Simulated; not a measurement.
# Sc3Ag3Sn3, r2SCAN: a self-consistent calculation at fixed positions

Program: an electronic-structure code (development build), plane waves with its own PAW datasets. The cell is strained, with displaced atoms. It was generated, and needn't be a real material.

## Input

Lengths are in Å, energies in eV and positions fractional. Keys for the starting density, mixing and convergence are left out.

```yaml
crystal:
  lattice:
    - [3.359202, 5.865782, 0.076237]
    - [-3.530279, 5.964553, 0.072652]
    - [0.002197, 0.052666, 4.369879]
  atoms:
    - { symbol: Sc, position: [0.574552, 0.48072, 0.485124] }
    - { symbol: Sc, position: [0.442928, 0.00198, 0.528287] }
    - { symbol: Sc, position: [0.970297, 0.568114, 0.482122] }
    - { symbol: Ag, position: [0.245406, 0.73017, 0.004672] }
    - { symbol: Ag, position: [0.801127, 0.942956, 0.980752] }
    - { symbol: Ag, position: [0.040089, 0.250024, 0.997237] }
    - { symbol: Sn, position: [0.660105, 0.63701, 0.05248] }
    - { symbol: Sn, position: [0.324099, 0.304803, 0.952701] }
    - { symbol: Sn, position: [0.963925, 0.027048, 0.483858] }
kpoints:
  mp_grid: { grid: [3, 3, 4], shift: [0.0, 0.0, 0.0] }
magnetization:
  spin_polarized: false
scf:
  occupations: { method: fermi_dirac }
  lower_state_search: "off"
hamiltonian:
  pseudopotentials: { kind: paw }
  xc: r2scan
basis:
  ecutwfc: 500
```

## Result

- Free energy: -47349.2107 eV per cell, -5261.0234 eV per atom (its zero depends on the PAW datasets)
- Energy extrapolated to zero smearing: -47349.1688 eV per cell
- Valence electrons: 132
- k-points at the start of the run: 19
- Spin: not polarised

Electrons near each atom are the smooth valence density's integral over a sphere (radii in Å: Sc 1.40, Ag 1.40, Sn 1.40). The spheres may overlap, only waves up to 11 Å⁻¹ are summed, and the values aren't ionic charges.

| Atom | Electrons |
|---|---|
| Sc 1 | 9.73 |
| Sc 2 | 9.50 |
| Sc 3 | 9.54 |
| Ag 4 | 18.30 |
| Ag 5 | 18.34 |
| Ag 6 | 18.64 |
| Sn 7 | 12.82 |
| Sn 8 | 12.91 |
| Sn 9 | 12.45 |

Long-wave Fourier components of the smooth valence density, as the integral over the cell of the density times exp(-iG·r), in electrons:

| h k l | d, Å | Re | Im |
|---|---|---|---|
| 0 1 0 | 6.027 | 5.33 | 4.25 |
| 1 1 0 | 5.912 | 3.08 | -3.04 |
| 1 0 0 | 5.878 | 14.2 | -0.34 |
| 0 0 1 | 4.369 | 31.7 | 0.05 |
| 0 1 1 | 3.556 | 5.01 | 7.15 |
| 1 1 1 | 3.556 | -7.24 | -0.39 |
| 1 0 1 | 3.530 | 10.7 | -10.2 |
| 0 1 -1 | 3.519 | -5.14 | -1.81 |
| 1 0 -1 | 3.484 | 2.43 | -7.80 |
| 1 1 -1 | 3.473 | 4.52 | 6.64 |
| 1 2 0 | 3.464 | -4.54 | 31.0 |
| 1 -1 0 | 3.444 | 18.6 | 16.0 |
| 2 1 0 | 3.379 | 2.43 | -4.14 |
| 0 2 0 | 3.014 | 1.23 | -3.95 |

This state isn't known to be the ground state.
